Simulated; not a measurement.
# CuO2Cr, a composed functional: a self-consistent calculation at fixed positions

Program: an electronic-structure code (development build), plane waves with its own PAW datasets. The cell is strained, with displaced atoms. It was generated, and needn't be a real material.

## Input

Lengths are in Å, energies in eV and positions fractional. Keys for the starting density, mixing and convergence are left out.

```yaml
crystal:
  lattice:
    - [3.033683, 0.007993, -0.011031]
    - [-1.50992, 2.624244, 0.005172]
    - [-0.025761, -1.752917, 5.879673]
  atoms:
    - { symbol: Cu, position: [0.013794, 0.024497, 0.996978], spin: 1.0 }
    - { symbol: O, position: [0.224864, 0.276116, 0.328959] }
    - { symbol: O, position: [0.947838, 0.785118, 0.706621] }
    - { symbol: Cr, position: [0.482806, 0.080921, 0.486133], spin: 3.0 }
kpoints:
  mp_grid: { grid: [4, 4, 2], shift: [0, 0, 0] }
magnetization:
  spin_polarized: true
scf:
  occupations: { method: gaussian, width: 0.0247 }
hamiltonian:
  pseudopotentials: { kind: paw }
  xc:
    exchange: hjs_pbesol
    correlation: pbesol
    exx: { coeff: 0.327, omega: 0.217 }
basis:
  ecutwfc: 420
```

## Result

The hybrid ran on the mesh above. Its free energy and density were then corrected to a 7×7×3 mesh, by adding the change that a PBEsol run showed between the two meshes.

- Free energy: -11085.9198 eV per cell, -2771.4800 eV per atom (its zero depends on the PAW datasets)
- Valence electrons: 45
- k-points at the start of the run: 20
- Spin: collinear
- Total spin moment of the cell: about 3.0 μB

Electrons near each atom are the smooth valence density's integral over a sphere (radii in Å: Cu 1.40, O 0.95, Cr 1.40). The spheres may overlap, only waves up to 11 Å⁻¹ are summed, and the values aren't ionic charges. The spin moments are the program's own, from other spheres that don't overlap.

| Atom | Electrons | Spin moment, μB |
|---|---|---|
| Cu 1 | 19.06 | 0.00 |
| O 2 | 5.92 | 0.05 |
| O 3 | 5.77 | -0.02 |
| Cr 4 | 14.32 | 2.07 |

Long-wave Fourier components of the smooth valence density, as its integral over the cell times exp(-iG·r), in electrons:

| h k l | d, Å | Re | Im |
|---|---|---|---|
| 0 0 1 | 5.879 | 1.17 | -0.18 |
| 0 0 2 | 2.940 | 17.2 | 3.54 |
| 1 0 0 | 2.602 | 9.66 | -4.83 |
| 0 1 -1 | 2.600 | 13.8 | 1.81 |
| 1 -1 0 | 2.595 | 12.7 | -6.11 |
| 1 0 -1 | 2.528 | 24.9 | -2.77 |
| 0 1 0 | 2.519 | 20.5 | -6.08 |
| 1 -1 1 | 2.509 | 21.4 | 5.35 |
| 1 -1 -1 | 2.259 | 13.0 | 5.91 |
| 0 1 -2 | 2.258 | 13.0 | -7.28 |
| 1 0 1 | 2.255 | 14.5 | 4.72 |
| 1 0 -2 | 2.117 | -1.33 | 1.04 |
| 0 1 1 | 2.107 | -0.33 | 3.06 |
| 1 -1 2 | 2.098 | 1.54 | -0.17 |

This state isn't known to be the ground state.
